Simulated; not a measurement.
# Ag2AsKP4, PBE0: a self-consistent calculation at fixed positions

Program: an electronic-structure code (development build), plane waves with its own PAW datasets. The cell is a known structure type with other elements put in, at an estimated volume. It was generated, and needn't be a real material.

## Input

Lengths are in Å, energies in eV and positions fractional. Keys for the starting density, mixing and convergence are left out.

```yaml
crystal:
  lattice:
    - [-3.28247, 3.28247, 3.937651]
    - [3.28247, -3.28247, 3.937651]
    - [3.28247, 3.28247, -3.937651]
  atoms:
    - { symbol: Ag, position: [0.25, 0.75, 0.5] }
    - { symbol: Ag, position: [0.75, 0.25, 0.5] }
    - { symbol: As, position: [0.0, 0.0, 0.0] }
    - { symbol: K, position: [0.5, 0.5, 0.0] }
    - { symbol: P, position: [0.0315, 0.6965, 0.0] }
    - { symbol: P, position: [0.3035, 0.3035, 0.335] }
    - { symbol: P, position: [0.6965, 0.0315, 0.0] }
    - { symbol: P, position: [0.9685, 0.9685, 0.665] }
kpoints:
  mp_grid: { grid: [2, 2, 3], shift: [0, 0, 0] }
magnetization:
  spin_polarized: false
scf:
  occupations: { method: fermi_dirac, width: 0.0102 }
hamiltonian:
  pseudopotentials: { kind: paw }
  xc: pbe0
basis:
  ecutwfc: 420
```

## Result

The hybrid ran on the mesh above. Its free energy and density were then corrected to a 4×4×4 mesh, by adding the change that a PBE run showed between the two meshes.

- Free energy: -24598.5883 eV per cell, -3074.8235 eV per atom (its zero depends on the PAW datasets)
- Valence electrons: 82
- k-points at the start of the run: 6
- Spin: not polarised

Electrons near each atom are the smooth valence density's integral over a sphere (radii in Å: Ag 1.40, As 1.40, K 1.40, P 1.39). The spheres may overlap, only waves up to 11 Å⁻¹ are summed, and the values aren't ionic charges.

| Atom | Electrons |
|---|---|
| Ag 1 | 18.05 |
| Ag 2 | 18.05 |
| As 3 | 16.42 |
| K 4 | 7.88 |
| P 5 | 5.07 |
| P 6 | 5.08 |
| P 7 | 5.07 |
| P 8 | 5.08 |

Long-wave Fourier components of the smooth valence density, as its integral over the cell times exp(-iG·r), in electrons:

| h k l | d, Å | Re | Im |
|---|---|---|---|
| 0 1 0 | 5.043 | 10.2 | 0.00 |
| 0 1 -1 | 5.043 | 10.2 | 0.00 |
| 1 0 0 | 5.043 | 10.2 | 0.00 |
| 1 0 -1 | 5.043 | 10.2 | 0.00 |
| 0 0 1 | 4.642 | -9.28 | 0.00 |
| 1 -1 0 | 4.642 | -9.24 | 0.00 |
| 1 1 -1 | 3.938 | -13.3 | 0.00 |
| 1 -1 1 | 3.283 | 38.6 | 0.00 |
| 1 -1 -1 | 3.283 | 38.6 | 0.00 |
| 0 2 -1 | 3.003 | 40.2 | -5.32 |
| 1 1 0 | 3.003 | 40.1 | 5.31 |
| 1 1 -2 | 3.003 | 40.1 | 5.30 |
| 2 0 -1 | 3.003 | 40.2 | -5.32 |
| 0 1 1 | 2.751 | 3.94 | 3.23 |

This state isn't known to be the ground state.
